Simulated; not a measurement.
# BiSe2Zn, PBE: a self-consistent calculation at fixed positions

Program: an electronic-structure code (development build), plane waves with its own PAW datasets. The cell is a known structure type with other elements put in, at an estimated volume. It was generated, and needn't be a real material.

## Input

Lengths are in Å, energies in eV and positions fractional. Keys for the starting density, mixing and convergence are left out.

```yaml
crystal:
  lattice:
    - [3.474224, 0.0, 0.0]
    - [-1.737112, 3.008769, 0.0]
    - [0.0, 0.0, 9.443022]
  atoms:
    - { symbol: Bi, position: [0.3333, 0.6667, 0.5] }
    - { symbol: Se, position: [0.0, 0.0, 0.31] }
    - { symbol: Se, position: [0.0, 0.0, 0.69] }
    - { symbol: Zn, position: [0.0, 0.0, 0.0] }
kpoints:
  mp_grid: { grid: [6, 6, 2], shift: [0.0, 0.0, 0.0] }
magnetization:
  spin_polarized: false
scf:
  occupations: { method: gaussian, width: 0.1875 }
  lower_state_search: "off"
hamiltonian:
  pseudopotentials: { kind: paw }
  xc: pbe
basis:
  ecutwfc: 420
```

## Result

- Free energy: -26651.8159 eV per cell, -6662.9540 eV per atom (its zero depends on the PAW datasets)
- Energy extrapolated to zero smearing: -26651.7977 eV per cell
- Valence electrons: 59
- k-points at the start of the run: 26
- Spin: not polarised

Electrons near each atom are the smooth valence density's integral over a sphere (radii in Å: Bi 1.40, Se 1.40, Zn 1.40). The spheres may overlap, only waves up to 11 Å⁻¹ are summed, and the values aren't ionic charges.

| Atom | Electrons |
|---|---|
| Bi 1 | 13.05 |
| Se 2 | 15.07 |
| Se 3 | 15.07 |
| Zn 4 | 10.75 |

Long-wave Fourier components of the smooth valence density, as its integral over the cell times exp(-iG·r), in electrons:

| h k l | d, Å | Re | Im |
|---|---|---|---|
| 0 0 1 | 9.443 | -13.6 | 0.00 |
| 0 0 2 | 4.721 | 1.51 | 0.00 |
| 0 0 3 | 3.148 | 20.7 | 0.00 |
| 0 1 0 | 3.009 | 26.3 | 6.87 |
| 1 0 0 | 3.009 | 26.3 | -6.87 |
| 1 -1 0 | 3.009 | 26.3 | 6.86 |
| 0 1 1 | 2.867 | 4.12 | -6.51 |
| 0 1 -1 | 2.867 | 4.12 | -6.51 |
| 1 0 1 | 2.867 | 4.12 | 6.51 |
| 1 0 -1 | 2.867 | 4.12 | 6.51 |
| 1 -1 1 | 2.867 | 4.12 | -6.51 |
| 1 -1 -1 | 2.867 | 4.12 | -6.51 |
| 0 1 2 | 2.537 | -9.59 | 5.62 |
| 0 1 -2 | 2.537 | -9.59 | 5.62 |

This state isn't known to be the ground state.
